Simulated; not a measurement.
# CdN3O6Rb, r2SCAN: a self-consistent calculation at fixed positions

Program: an electronic-structure code (development build), plane waves with its own PAW datasets. The cell matches entry 1531097 of the Crystallography Open Database, at 1.045 times its volume per atom.

## Input

Lengths are in Å, energies in eV and positions fractional. Keys for the starting density, mixing and convergence are left out.

```yaml
crystal:
  lattice:
    - [3.87041419, 2.23458204, 3.12362566]
    - [-3.87041419, 2.23458204, 3.12362566]
    - [0.0, -4.46917422, 3.12362566]
  atoms:
    - { symbol: Cd, position: [0.0123, 0.0122, 0.0123] }
    - { symbol: "N", position: [0.0294, 0.0757, 0.4633] }
    - { symbol: "N", position: [0.4633, 0.0294, 0.0757] }
    - { symbol: "N", position: [0.0757, 0.4633, 0.0294] }
    - { symbol: O, position: [0.8367, 0.0636, 0.5892] }
    - { symbol: O, position: [0.5892, 0.8367, 0.0636] }
    - { symbol: O, position: [0.0636, 0.5892, 0.8367] }
    - { symbol: O, position: [0.2325, 0.0682, 0.577] }
    - { symbol: O, position: [0.577, 0.2325, 0.0682] }
    - { symbol: O, position: [0.0682, 0.577, 0.2325] }
    - { symbol: Rb, position: [0.5476, 0.5475, 0.5476] }
kpoints:
  mp_grid: { grid: [4, 4, 4], shift: [0.0, 0.0, 0.0] }
magnetization:
  spin_polarized: false
scf:
  occupations: { method: fermi_dirac }
  lower_state_search: "off"
hamiltonian:
  pseudopotentials: { kind: paw }
  xc: r2scan
basis:
  ecutwfc: 500
```

## Result

- Free energy: -16104.1573 eV per cell, -1464.0143 eV per atom (its zero depends on the PAW datasets)
- Energy extrapolated to zero smearing: -16104.1573 eV per cell
- Valence electrons: 80
- k-points at the start of the run: 36
- Spin: not polarised

Electrons near each atom are the smooth valence density's integral over a sphere (radii in Å: Cd 1.40, N 1.02, O 0.95, Rb 1.40). The spheres may overlap, only waves up to 11 Å⁻¹ are summed, and the values aren't ionic charges.

| Atom | Electrons |
|---|---|
| Cd 1 | 18.47 |
| N 2 | 5.93 |
| N 3 | 5.93 |
| N 4 | 5.93 |
| O 5 | 5.94 |
| O 6 | 5.94 |
| O 7 | 5.94 |
| O 8 | 5.92 |
| O 9 | 5.92 |
| O 10 | 5.92 |
| Rb 11 | 7.43 |

Long-wave Fourier components of the smooth valence density, as the integral over the cell of the density times exp(-iG·r), in electrons:

| h k l | d, Å | Re | Im |
|---|---|---|---|
| 0 0 1 | 5.452 | 18.6 | -2.83 |
| 0 1 0 | 5.452 | 18.6 | -2.83 |
| 1 0 0 | 5.452 | 18.6 | -2.83 |
| 0 1 -1 | 3.870 | 8.98 | 2.42 |
| 1 0 -1 | 3.870 | 8.98 | -2.40 |
| 1 -1 0 | 3.870 | 8.98 | 2.39 |
| 0 1 1 | 3.840 | 9.28 | 1.54 |
| 1 0 1 | 3.840 | 9.28 | 1.53 |
| 1 1 0 | 3.840 | 9.28 | 1.54 |
| 1 -1 1 | 3.156 | -5.76 | 4.29 |
| 1 -1 -1 | 3.156 | -5.76 | -4.31 |
| 1 1 -1 | 3.156 | -5.76 | 4.31 |
| 1 1 1 | 3.124 | -1.73 | 12.4 |
| 0 0 2 | 2.726 | 25.8 | -16.3 |

This state isn't known to be the ground state.
